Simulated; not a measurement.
# Nb4Ge5Ir6, r2SCAN: a self-consistent calculation at fixed positions

Program: an electronic-structure code (development build), plane waves with its own PAW datasets. The system is an isolated atom, molecule or cluster in a periodic box.

## Input

Lengths are in Å, energies in eV and positions fractional. Keys for the starting density, mixing and convergence are left out.

```yaml
crystal:
  lattice:
    - [14.914714, 0.0, 0.0]
    - [0.0, 13.860067, 0.0]
    - [0.0, 0.0, 13.875639]
  atoms:
    - { symbol: Nb, position: [0.50447362, 0.503741389, 0.502109032] }
    - { symbol: Ge, position: [0.434253018, 0.533967556, 0.330711357] }
    - { symbol: Ir, position: [0.345553392, 0.606917316, 0.452900738] }
    - { symbol: Ir, position: [0.590299304, 0.537014786, 0.319246753] }
    - { symbol: Ge, position: [0.639983716, 0.61047318, 0.462347707] }
    - { symbol: Ir, position: [0.554087737, 0.680394576, 0.58417557] }
    - { symbol: Ge, position: [0.336085928, 0.462561719, 0.559001725] }
    - { symbol: Ge, position: [0.565269548, 0.323093336, 0.490397952] }
    - { symbol: Ir, position: [0.396470043, 0.595473316, 0.643262975] }
    - { symbol: Nb, position: [0.702994479, 0.436864071, 0.451214208] }
    - { symbol: Ir, position: [0.407919103, 0.319605424, 0.507040115] }
    - { symbol: Ge, position: [0.545699664, 0.540405434, 0.680753247] }
    - { symbol: Ir, position: [0.616645445, 0.395485594, 0.639717857] }
    - { symbol: Nb, position: [0.492608682, 0.357903883, 0.321925121] }
    - { symbol: Nb, position: [0.297005521, 0.426701482, 0.372470379] }
kpoints:
  mp_grid: { grid: [1, 1, 1], shift: [0.0, 0.0, 0.0] }
magnetization:
  spin_polarized: false
scf:
  occupations: { method: fermi_dirac }
  lower_state_search: "off"
hamiltonian:
  pseudopotentials: { kind: paw }
  xc: r2scan
basis:
  ecutwfc: 500
```

## Result

- Free energy: -111436.4432 eV per cell, -7429.0962 eV per atom (its zero depends on the PAW datasets)
- Energy extrapolated to zero smearing: -111436.1082 eV per cell
- Valence electrons: 224
- k-points at the start of the run: 1
- Spin: not polarised

Electrons near each atom are the smooth valence density's integral over a sphere (radii in Å: Nb 1.40, Ge 1.40, Ir 1.40). The spheres may overlap, only waves up to 11 Å⁻¹ are summed, and the values aren't ionic charges.

| Atom | Electrons |
|---|---|
| Nb 1 | 11.43 |
| Ge 2 | 13.47 |
| Ir 3 | 15.91 |
| Ir 4 | 16.00 |
| Ge 5 | 13.37 |
| Ir 6 | 15.95 |
| Ge 7 | 13.38 |
| Ge 8 | 13.38 |
| Ir 9 | 15.95 |
| Nb 10 | 11.12 |
| Ir 11 | 15.96 |
| Ge 12 | 13.36 |
| Ir 13 | 15.88 |
| Nb 14 | 11.14 |
| Nb 15 | 11.13 |

Long-wave Fourier components of the smooth valence density, as its integral over the cell times exp(-iG·r), in electrons:

| h k l | d, Å | Re | Im |
|---|---|---|---|
| 1 0 0 | 14.915 | -165 | -4.80 |
| 0 0 1 | 13.876 | -165 | -7.24 |
| 0 1 0 | 13.860 | -170 | -6.54 |
| 1 0 1 | 10.159 | 113 | 6.80 |
| 1 0 -1 | 10.159 | 124 | 4.56 |
| 1 1 0 | 10.153 | 123 | 8.28 |
| 1 -1 0 | 10.153 | 122 | 2.01 |
| 0 1 1 | 9.806 | 110 | 16.4 |
| 0 1 -1 | 9.806 | 133 | -2.04 |
| 1 1 1 | 8.194 | -69.4 | -7.02 |
| 1 1 -1 | 8.194 | -97.2 | -13.8 |
| 1 -1 1 | 8.194 | -93.4 | -11.6 |
| 1 -1 -1 | 8.194 | -77.3 | 8.98 |
| 2 0 0 | 7.457 | 49.0 | -3.47 |

This state isn't known to be the ground state.
